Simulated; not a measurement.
# Ag2W2Dy2, a composed functional +U: a self-consistent calculation at fixed positions

Program: an electronic-structure code (development build), plane waves with its own PAW datasets. The cell is a known structure type with other elements put in, then strained and with its atoms displaced. It was generated, and needn't be a real material.

## Input

Lengths are in Å, energies in eV and positions fractional. Keys for the starting density, mixing and convergence are left out.

```yaml
crystal:
  lattice:
    - [4.384846, 0.026954, -0.002437]
    - [-2.16908, 3.908423, -0.090806]
    - [-0.003822, -0.166641, 7.140456]
  atoms:
    - { symbol: Ag, position: [0.669671, 0.34688, 0.30805] }
    - { symbol: Ag, position: [0.326446, 0.667676, 0.811203] }
    - { symbol: W, position: [0.679396, 0.336547, 0.721667] }
    - { symbol: W, position: [0.350221, 0.674287, 0.212513] }
    - { symbol: Dy, position: [0.997991, 0.998757, 0.997838] }
    - { symbol: Dy, position: [0.007992, 0.019806, 0.506722] }
kpoints:
  mp_grid: { grid: [5, 5, 3], shift: [0.5, 0.0, 0.0] }
magnetization:
  spin_polarized: false
scf:
  occupations: { method: fermi_dirac }
hamiltonian:
  pseudopotentials: { kind: paw }
  xc: { exchange: { slater: 0.77, rpbe: 0.23 }, correlation: pbe }
  hubbard:
    projectors: all-electron-ortho-atomic
    sites:
      - { species: Dy, l: f, u_eff: 4.02 }
      - { species: W, l: d, u_eff: 1.73 }
basis:
  ecutwfc: 420
```

## Result

- Free energy: -55894.9596 eV per cell, -9315.8266 eV per atom (its zero depends on the PAW datasets)
- Energy extrapolated to zero smearing: -55894.8101 eV per cell
- Valence electrons: 106
- k-points at the start of the run: 38
- Spin: not polarised

Electrons near each atom are the smooth valence density's integral over a sphere (radii in Å: Ag 1.40, W 1.40, Dy 1.40). The spheres may overlap, only waves up to 11 Å⁻¹ are summed, and the values aren't ionic charges.

| Atom | Electrons |
|---|---|
| Ag 1 | 18.37 |
| Ag 2 | 18.43 |
| W 3 | 12.31 |
| W 4 | 12.28 |
| Dy 5 | 18.10 |
| Dy 6 | 18.06 |

Eigenvalues of the Hubbard occupation matrices (for one spin):

- W 3 5d: 0.45 0.48 0.51 0.52 0.57
- W 4 5d: 0.44 0.49 0.50 0.52 0.57
- Dy 5 4f: 0.01 0.01 0.93 0.95 0.95 0.97 0.99
- Dy 6 4f: 0.01 0.01 0.93 0.95 0.95 0.98 0.99

Long-wave Fourier components of the smooth valence density, as its integral over the cell times exp(-iG·r), in electrons:

| h k l | d, Å | Re | Im |
|---|---|---|---|
| 0 0 1 | 7.135 | 1.04 | 1.03 |
| 0 1 0 | 3.918 | 4.87 | -0.71 |
| 1 0 0 | 3.846 | 6.31 | 0.18 |
| 1 -1 0 | 3.807 | 5.88 | 0.88 |
| 0 0 2 | 3.567 | -8.08 | 11.3 |
| 0 1 -1 | 3.504 | 7.47 | 12.2 |
| 1 0 -1 | 3.419 | -9.02 | -13.2 |
| 1 -1 1 | 3.390 | -8.75 | 9.26 |
| 0 1 1 | 3.369 | -7.01 | 14.4 |
| 1 0 1 | 3.353 | 8.07 | -8.38 |
| 1 -1 -1 | 3.328 | 7.51 | 11.8 |
| 0 1 -2 | 2.701 | 38.1 | 5.09 |
| 1 0 -2 | 2.647 | 36.5 | 3.90 |
| 1 -1 2 | 2.632 | 37.4 | -4.17 |

This state isn't known to be the ground state.
